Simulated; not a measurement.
# BiAgCs2Cl6Br, r2SCAN: a self-consistent calculation at fixed positions

Program: an electronic-structure code (development build), plane waves with its own PAW datasets. The cell is a crystal's, with a point defect. It was generated, and needn't be a real material.

## Input

Lengths are in Å, energies in eV and positions fractional. Keys for the starting density, mixing and convergence are left out.

```yaml
crystal:
  lattice:
    - [-0.00542, 5.680759, 5.686684]
    - [5.680249, -0.010503, 5.691767]
    - [5.673241, 5.678834, -0.003494]
  atoms:
    - { symbol: Bi, position: [0.004594, 0.987364, 0.98868] }
    - { symbol: Ag, position: [0.464917, 0.495917, 0.537556] }
    - { symbol: Cs, position: [0.745285, 0.777546, 0.724069] }
    - { symbol: Cs, position: [0.230918, 0.246405, 0.267287] }
    - { symbol: Cl, position: [0.773543, 0.739213, 0.231653] }
    - { symbol: Cl, position: [0.236357, 0.268554, 0.753093] }
    - { symbol: Cl, position: [0.261509, 0.737469, 0.746648] }
    - { symbol: Cl, position: [0.730981, 0.246982, 0.260608] }
    - { symbol: Cl, position: [0.712405, 0.257333, 0.752509] }
    - { symbol: Cl, position: [0.256065, 0.755337, 0.235438] }
    - { symbol: Br, position: [0.484917, 0.795235, 0.487562] }
kpoints:
  mp_grid: { grid: [3, 3, 3], shift: [0.5, 0.5, 0.5] }
magnetization:
  spin_polarized: false
scf:
  occupations: { method: fermi_dirac }
  lower_state_search: "off"
hamiltonian:
  pseudopotentials: { kind: paw }
  xc: r2scan
basis:
  ecutwfc: 500
```

## Result

- Free energy: -40689.8426 eV per cell, -3699.0766 eV per atom (its zero depends on the PAW datasets)
- Energy extrapolated to zero smearing: -40689.7929 eV per cell
- Valence electrons: 101
- k-points at the start of the run: 14
- Spin: not polarised

Electrons near each atom are the smooth valence density's integral over a sphere (radii in Å: Bi 1.40, Ag 1.40, Cs 1.40, Cl 1.28, Br 1.40). The spheres may overlap, only waves up to 11 Å⁻¹ are summed, and the values aren't ionic charges.

| Atom | Electrons |
|---|---|
| Bi 1 | 12.54 |
| Ag 2 | 18.11 |
| Cs 3 | 6.67 |
| Cs 4 | 6.68 |
| Cl 5 | 6.32 |
| Cl 6 | 6.19 |
| Cl 7 | 6.55 |
| Cl 8 | 6.16 |
| Cl 9 | 6.19 |
| Cl 10 | 6.17 |
| Br 11 | 6.88 |

Long-wave Fourier components of the smooth valence density, as its integral over the cell times exp(-iG·r), in electrons:

| h k l | d, Å | Re | Im |
|---|---|---|---|
| 0 1 0 | 6.573 | -3.28 | 5.61 |
| 1 0 0 | 6.566 | -10.7 | -4.71 |
| 0 0 1 | 6.562 | -10.7 | 4.37 |
| 1 1 1 | 6.557 | -5.34 | 6.63 |
| 1 1 0 | 5.691 | 26.3 | 1.62 |
| 1 0 1 | 5.685 | 33.2 | -1.50 |
| 0 1 1 | 5.679 | 26.2 | -6.38 |
| 0 1 -1 | 4.025 | 22.2 | 1.27 |
| 1 -1 0 | 4.022 | 22.5 | 5.89 |
| 1 2 1 | 4.021 | 20.5 | 3.59 |
| 1 0 -1 | 4.019 | 27.3 | 6.92 |
| 2 1 1 | 4.019 | 24.2 | 0.35 |
| 1 1 2 | 4.014 | 23.7 | -6.25 |
| 1 2 0 | 3.433 | -1.36 | -3.91 |

This state isn't known to be the ground state.
